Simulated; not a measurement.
# Rb2PdCl6, a composed functional: a self-consistent calculation at fixed positions

Program: an electronic-structure code (development build), plane waves with its own PAW datasets. The cell is a known structure type with other elements put in, at an estimated volume. It was generated, and needn't be a real material.

## Input

Lengths are in Å, energies in eV and positions fractional. Keys for the starting density, mixing and convergence are left out.

```yaml
crystal:
  lattice:
    - [0.0, 4.156125, 4.156125]
    - [4.156125, 0.0, 4.156125]
    - [4.156125, 4.156125, 0.0]
  atoms:
    - { symbol: Rb, position: [0.25, 0.25, 0.25] }
    - { symbol: Rb, position: [0.75, 0.75, 0.75] }
    - { symbol: Pd, position: [0.0, 0.0, 0.0] }
    - { symbol: Cl, position: [0.7621, 0.2379, 0.2379] }
    - { symbol: Cl, position: [0.2379, 0.7621, 0.2379] }
    - { symbol: Cl, position: [0.2379, 0.7621, 0.7621] }
    - { symbol: Cl, position: [0.7621, 0.2379, 0.7621] }
    - { symbol: Cl, position: [0.2379, 0.2379, 0.7621] }
    - { symbol: Cl, position: [0.7621, 0.7621, 0.2379] }
kpoints:
  mp_grid: { grid: [4, 4, 4], shift: [0.0, 0.0, 0.0] }
magnetization:
  spin_polarized: false
scf:
  occupations: { method: fermi_dirac }
  lower_state_search: "off"
hamiltonian:
  pseudopotentials: { kind: paw }
  xc: { exchange: r2scan, correlation: pbe }
basis:
  ecutwfc: 500
```

## Result

- Free energy: -20042.5223 eV per cell, -2226.9469 eV per atom (its zero depends on the PAW datasets)
- Energy extrapolated to zero smearing: -20042.5223 eV per cell
- Valence electrons: 78
- k-points at the start of the run: 8
- Spin: not polarised

Electrons near each atom are the smooth valence density's integral over a sphere (radii in Å: Rb 1.40, Pd 1.40, Cl 1.28). The spheres may overlap, only waves up to 11 Å⁻¹ are summed, and the values aren't ionic charges.

| Atom | Electrons |
|---|---|
| Rb 1 | 7.68 |
| Rb 2 | 7.68 |
| Pd 3 | 20.14 |
| Cl 4 | 6.79 |
| Cl 5 | 6.79 |
| Cl 6 | 6.79 |
| Cl 7 | 6.79 |
| Cl 8 | 6.79 |
| Cl 9 | 6.79 |

Long-wave Fourier components of the smooth valence density, as its integral over the cell times exp(-iG·r), in electrons:

| h k l | d, Å | Re | Im |
|---|---|---|---|
| 0 0 1 | 4.799 | 17.2 | 0.00 |
| 0 1 0 | 4.799 | 17.2 | 0.00 |
| 1 0 0 | 4.799 | 17.2 | 0.00 |
| 1 1 1 | 4.799 | 17.2 | 0.00 |
| 0 1 1 | 4.156 | 12.1 | 0.00 |
| 1 0 1 | 4.156 | 12.1 | 0.00 |
| 1 1 0 | 4.156 | 12.1 | 0.00 |
| 0 1 -1 | 2.939 | 12.5 | 0.00 |
| 1 0 -1 | 2.939 | 12.5 | 0.00 |
| 1 1 2 | 2.939 | 12.5 | 0.00 |
| 1 2 1 | 2.939 | 12.5 | 0.00 |
| 1 -1 0 | 2.939 | 12.5 | 0.00 |
| 2 1 1 | 2.939 | 12.5 | 0.00 |
| 0 1 2 | 2.506 | 9.44 | 0.00 |

This state isn't known to be the ground state.
